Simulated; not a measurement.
# Te6Cr2Ge2, HSE06: a self-consistent calculation at fixed positions

Program: an electronic-structure code (development build), plane waves with its own PAW datasets. The cell is a crystal's, with a point defect. It was generated, and needn't be a real material.

## Input

Lengths are in Å, energies in eV and positions fractional. Keys for the starting density, mixing and convergence are left out.

```yaml
crystal:
  lattice:
    - [6.421718, 0.00016, -0.000497]
    - [-3.21072, 5.887972, -0.031779]
    - [-3.21131, 1.925592, 6.778111]
  atoms:
    - { symbol: Te, position: [0.926172, 0.729967, 0.750423] }
    - { symbol: Te, position: [0.291256, 0.473146, 0.734179] }
    - { symbol: Te, position: [0.560554, 0.114302, 0.740709] }
    - { symbol: Te, position: [0.069128, 0.287046, 0.246948] }
    - { symbol: Te, position: [0.746117, 0.572039, 0.247653] }
    - { symbol: Cr, position: [0.456837, 0.920778, 0.230768] }
    - { symbol: Cr, position: [0.297745, 0.705338, 0.980648] }
    - { symbol: Te, position: [0.637083, 0.280241, 0.026234] }
    - { symbol: Ge, position: [0.101022, 0.965353, 0.173232] }
    - { symbol: Ge, position: [0.890524, 0.022154, 0.823609] }
kpoints:
  mp_grid: { grid: [2, 2, 2], shift: [0, 0, 0] }
magnetization:
  spin_polarized: false
scf:
  occupations: { method: fermi_dirac }
hamiltonian:
  pseudopotentials: { kind: paw }
  xc: hse06
basis:
  ecutwfc: 420
```

## Result

The hybrid ran on the mesh above. Its free energy and density were then corrected to a 4×3×3 mesh, by adding the change that a PBE run showed between the two meshes.

- Free energy: -57241.3454 eV per cell, -5724.1345 eV per atom (its zero depends on the PAW datasets)
- Valence electrons: 152
- k-points at the start of the run: 8
- Spin: not polarised

Electrons near each atom are the smooth valence density's integral over a sphere (radii in Å: Te 1.40, Cr 1.40, Ge 1.40). The spheres may overlap, only waves up to 11 Å⁻¹ are summed, and the values aren't ionic charges.

| Atom | Electrons |
|---|---|
| Te 1 | 14.34 |
| Te 2 | 14.10 |
| Te 3 | 14.39 |
| Te 4 | 14.25 |
| Te 5 | 14.16 |
| Cr 6 | 13.45 |
| Cr 7 | 13.39 |
| Te 8 | 14.48 |
| Ge 9 | 13.22 |
| Ge 10 | 13.38 |

Long-wave Fourier components of the smooth valence density, as the integral over the cell of the density times exp(-iG·r), in electrons:

| h k l | d, Å | Re | Im |
|---|---|---|---|
| 0 0 1 | 6.788 | 38.1 | 0.80 |
| 0 1 0 | 5.673 | 8.96 | 0.54 |
| 1 -1 -1 | 5.426 | -1.94 | -5.16 |
| 1 0 0 | 5.426 | 3.29 | 1.15 |
| 0 1 1 | 5.073 | 3.79 | 0.57 |
| 1 0 -1 | 4.944 | 0.66 | 1.98 |
| 1 -1 0 | 4.943 | -7.52 | -4.72 |
| 0 1 -1 | 3.872 | 9.01 | 1.65 |
| 1 -1 -2 | 3.769 | -3.74 | -4.54 |
| 1 0 1 | 3.769 | -6.70 | -3.48 |
| 0 0 2 | 3.394 | -53.6 | -7.71 |
| 1 1 0 | 3.349 | 9.79 | 9.45 |
| 1 -2 -1 | 3.349 | 6.15 | -1.76 |
| 0 1 2 | 3.333 | -12.5 | -2.61 |

This state isn't known to be the ground state. Spin polarisation was switched off, and a magnetic state may lie much lower.
